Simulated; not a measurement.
# Ba4Sb4Zn2, r2SCAN: a self-consistent calculation at fixed positions

Program: an electronic-structure code (development build), plane waves with its own PAW datasets. The cell is strained, with displaced atoms. It was generated, and needn't be a real material.

## Input

Lengths are in Å, energies in eV and positions fractional. Keys for the starting density, mixing and convergence are left out.

```yaml
crystal:
  lattice:
    - [0.045949, 0.171902, 7.004282]
    - [7.173067, -3.20764, 3.459977]
    - [7.261836, 3.47238, -3.366669]
  atoms:
    - { symbol: Ba, position: [0.323449, 0.0742, 0.658447] }
    - { symbol: Ba, position: [0.677124, 0.94143, 0.326628] }
    - { symbol: Ba, position: [0.225489, 0.649749, 0.078538] }
    - { symbol: Ba, position: [0.823277, 0.350004, 0.930495] }
    - { symbol: Sb, position: [0.298108, 0.820027, 0.395662] }
    - { symbol: Sb, position: [0.700411, 0.173901, 0.594981] }
    - { symbol: Sb, position: [0.193955, 0.414172, 0.796265] }
    - { symbol: Sb, position: [0.775194, 0.572491, 0.170792] }
    - { symbol: Zn, position: [0.27139, 0.502354, 0.517409] }
    - { symbol: Zn, position: [0.727016, 0.523837, 0.481888] }
kpoints:
  mp_grid: { grid: [4, 3, 3], shift: [0.0, 0.0, 0.0] }
magnetization:
  spin_polarized: false
scf:
  occupations: { method: fermi_dirac }
  lower_state_search: "off"
hamiltonian:
  pseudopotentials: { kind: paw }
  xc: r2scan
basis:
  ecutwfc: 500
```

## Result

- Free energy: -56515.5119 eV per cell, -5651.5512 eV per atom (its zero depends on the PAW datasets)
- Energy extrapolated to zero smearing: -56515.5046 eV per cell
- Valence electrons: 124
- k-points at the start of the run: 19
- Spin: not polarised

Electrons near each atom are the smooth valence density's integral over a sphere (radii in Å: Ba 1.40, Sb 1.40, Zn 1.40). The spheres may overlap, only waves up to 11 Å⁻¹ are summed, and the values aren't ionic charges.

| Atom | Electrons |
|---|---|
| Ba 1 | 7.39 |
| Ba 2 | 7.36 |
| Ba 3 | 7.37 |
| Ba 4 | 7.38 |
| Sb 5 | 13.31 |
| Sb 6 | 13.23 |
| Sb 7 | 13.27 |
| Sb 8 | 13.24 |
| Zn 9 | 11.29 |
| Zn 10 | 11.29 |

Long-wave Fourier components of the smooth valence density, as its integral over the cell times exp(-iG·r), in electrons:

| h k l | d, Å | Re | Im |
|---|---|---|---|
| 0 1 1 | 7.213 | 25.2 | -0.94 |
| 1 1 0 | 6.324 | -0.04 | -2.97 |
| 0 0 1 | 6.274 | -27.1 | -0.34 |
| 1 0 -1 | 6.267 | 2.90 | -1.27 |
| 0 1 0 | 6.094 | -28.2 | 0.38 |
| 1 0 0 | 5.019 | -5.98 | -0.02 |
| 1 1 -1 | 4.774 | 6.54 | 0.25 |
| 1 1 1 | 4.191 | -26.7 | -7.83 |
| 1 -1 -1 | 4.052 | 20.6 | -0.75 |
| 1 0 -2 | 4.015 | -19.3 | 1.35 |
| 0 1 2 | 4.005 | -19.2 | 4.94 |
| 1 2 1 | 3.985 | 1.93 | 4.05 |
| 1 2 0 | 3.948 | 21.0 | 7.14 |
| 1 -1 -2 | 3.942 | 1.90 | -0.65 |

This state isn't known to be the ground state.
